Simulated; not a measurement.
# Hg2Ag2V2O8, a composed functional: a self-consistent calculation at fixed positions

Program: an electronic-structure code (development build), plane waves with its own PAW datasets. The cell matches entry 4308659 of the Crystallography Open Database, at 1.040 times its volume per atom.

## Input

Lengths are in Å, energies in eV and positions fractional. Keys for the starting density, mixing and convergence are left out.

```yaml
crystal:
  lattice:
    - [0.0, 5.646065, 0.0]
    - [5.035514, -2.823032, 0.0]
    - [0.573684, 0.0, -7.191514]
  atoms:
    - { symbol: Hg, position: [0.0005, 0.0, 0.5] }
    - { symbol: Hg, position: [0.9999, 0.0, 0.0] }
    - { symbol: Ag, position: [0.63863, 0.27806, 0.24478] }
    - { symbol: Ag, position: [0.36057, 0.72194, 0.75522] }
    - { symbol: V, position: [0.68256, 0.37192, 0.7516] }
    - { symbol: V, position: [0.31064, 0.62808, 0.2484] }
    - { symbol: O, position: [0.341, 0.282, 0.7685] }
    - { symbol: O, position: [0.059, 0.718, 0.2315] }
    - { symbol: O, position: [0.9223, 0.735, 0.738] }
    - { symbol: O, position: [0.1873, 0.265, 0.262] }
    - { symbol: O, position: [0.4965, 0.751, 0.4481] }
    - { symbol: O, position: [0.7455, 0.249, 0.5519] }
    - { symbol: O, position: [0.7728, 0.2396, 0.949] }
    - { symbol: O, position: [0.5332, 0.7604, 0.051] }
kpoints:
  mp_grid: { grid: [4, 4, 3], shift: [0.0, 0.5, 0.0] }
magnetization:
  spin_polarized: false
scf:
  occupations: { method: methfessel_paxton, width: 0.1838 }
  lower_state_search: "off"
hamiltonian:
  pseudopotentials: { kind: paw }
  xc: { exchange: { rpw86: 0.16, rpbe: 0.84 }, correlation: lda }
basis:
  ecutwfc: 420
```

## Result

- Free energy: -53690.9549 eV per cell, -3835.0682 eV per atom (its zero depends on the PAW datasets)
- Energy extrapolated to zero smearing: -53690.9549 eV per cell
- Valence electrons: 152
- k-points at the start of the run: 16
- Spin: not polarised

Electrons near each atom are the smooth valence density's integral over a sphere (radii in Å: Hg 1.40, Ag 1.40, V 1.40, O 0.95). The spheres may overlap, only waves up to 11 Å⁻¹ are summed, and the values aren't ionic charges.

| Atom | Electrons |
|---|---|
| Hg 1 | 18.51 |
| Hg 2 | 18.39 |
| Ag 3 | 17.87 |
| Ag 4 | 17.87 |
| V 5 | 14.00 |
| V 6 | 14.00 |
| O 7 | 5.68 |
| O 8 | 5.68 |
| O 9 | 5.68 |
| O 10 | 5.68 |
| O 11 | 5.65 |
| O 12 | 5.65 |
| O 13 | 5.67 |
| O 14 | 5.67 |

Long-wave Fourier components of the smooth valence density, as the integral over the cell of the density times exp(-iG·r), in electrons:

| h k l | d, Å | Re | Im |
|---|---|---|---|
| 0 0 1 | 7.191 | 1.84 | 0.00 |
| 0 1 0 | 5.020 | 10.2 | 0.00 |
| 1 0 0 | 4.921 | 2.74 | 2.54 |
| 1 -1 0 | 4.921 | 2.74 | 2.54 |
| 0 1 1 | 4.279 | -9.10 | 0.00 |
| 1 0 1 | 4.137 | -2.63 | -1.28 |
| 1 -1 -1 | 4.137 | -2.63 | -1.28 |
| 1 -1 1 | 3.990 | 2.57 | 2.45 |
| 1 0 -1 | 3.990 | 2.57 | 2.45 |
| 0 1 -1 | 3.971 | 9.01 | 0.00 |
| 0 0 2 | 3.596 | -21.8 | 0.00 |
| 0 1 2 | 3.040 | 46.1 | 0.00 |
| 1 0 2 | 2.959 | 36.4 | 13.6 |
| 1 -1 -2 | 2.959 | 36.4 | 13.6 |

This state isn't known to be the ground state.
